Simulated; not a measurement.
# La2In4P4, LDA with spin-orbit coupling: a self-consistent calculation at fixed positions

Program: an electronic-structure code (development build), plane waves with its own PAW datasets. The cell is a known structure type with other elements put in, at an estimated volume. It was generated, and needn't be a real material.

## Input

Lengths are in Å, energies in eV and positions fractional. Keys for the starting density, mixing and convergence are left out.

```yaml
crystal:
  lattice:
    - [2.064851, 3.576427, 0.0]
    - [-2.064851, 3.576427, 0.0]
    - [0.0, 0.0, 17.965141]
  atoms:
    - { symbol: La, position: [0.0, 0.0, 0.5] }
    - { symbol: La, position: [0.0, 0.0, 0.0] }
    - { symbol: In, position: [0.6667, 0.6666, 0.32753] }
    - { symbol: In, position: [0.3334, 0.3333, 0.82753] }
    - { symbol: In, position: [0.6667, 0.6666, 0.17247] }
    - { symbol: In, position: [0.3333, 0.3333, 0.67247] }
    - { symbol: P, position: [0.3333, 0.3334, 0.39116] }
    - { symbol: P, position: [0.6666, 0.6667, 0.89116] }
    - { symbol: P, position: [0.3333, 0.3334, 0.10884] }
    - { symbol: P, position: [0.6667, 0.6667, 0.60884] }
kpoints:
  mp_grid: { grid: [5, 5, 1], shift: [0.0, 0.0, 0.0] }
magnetization:
  noncollinear: true
  spin_orbit: true
scf:
  occupations: { method: methfessel_paxton, width: 0.2043 }
hamiltonian:
  pseudopotentials: { kind: paw_fr }
  xc: lda
basis:
  ecutwfc: 420
```

## Result

- Free energy: -36908.2153 eV per cell, -3690.8215 eV per atom (its zero depends on the PAW datasets)
- Energy extrapolated to zero smearing: -36908.2106 eV per cell
- Valence electrons: 94
- k-points at the start of the run: 9
- Spin: spinor wavefunctions, with every site's spin moment under 0.01 μB

Electrons near each atom are the smooth valence density's integral over a sphere (radii in Å: La 1.40, In 1.40, P 1.39). The spheres may overlap, only waves up to 11 Å⁻¹ are summed, and the values aren't ionic charges.

| Atom | Electrons |
|---|---|
| La 1 | 8.20 |
| La 2 | 8.20 |
| In 3 | 11.51 |
| In 4 | 11.51 |
| In 5 | 11.51 |
| In 6 | 11.51 |
| P 7 | 4.49 |
| P 8 | 4.49 |
| P 9 | 4.49 |
| P 10 | 4.49 |

Long-wave Fourier components of the smooth valence density, as its integral over the cell times exp(-iG·r), in electrons:

| h k l | d, Å | Re | Im |
|---|---|---|---|
| 0 0 2 | 8.983 | -4.27 | 0.00 |
| 0 0 4 | 4.491 | -12.9 | 0.00 |
| 1 1 0 | 3.576 | -12.1 | 0.00 |
| 1 0 0 | 3.576 | -12.1 | 0.00 |
| 0 1 0 | 3.576 | -12.1 | 0.00 |
| 1 1 1 | 3.508 | -20.9 | 0.00 |
| 1 1 -1 | 3.508 | 20.9 | 0.01 |
| 1 0 1 | 3.508 | 20.9 | 0.00 |
| 1 0 -1 | 3.508 | -20.9 | 0.01 |
| 0 1 1 | 3.508 | 20.9 | 0.01 |
| 0 1 -1 | 3.508 | -20.9 | -0.01 |
| 1 1 2 | 3.323 | 17.7 | 0.01 |
| 1 1 -2 | 3.323 | 17.7 | 0.00 |
| 1 0 2 | 3.323 | 17.7 | -0.01 |

This state isn't known to be the ground state.
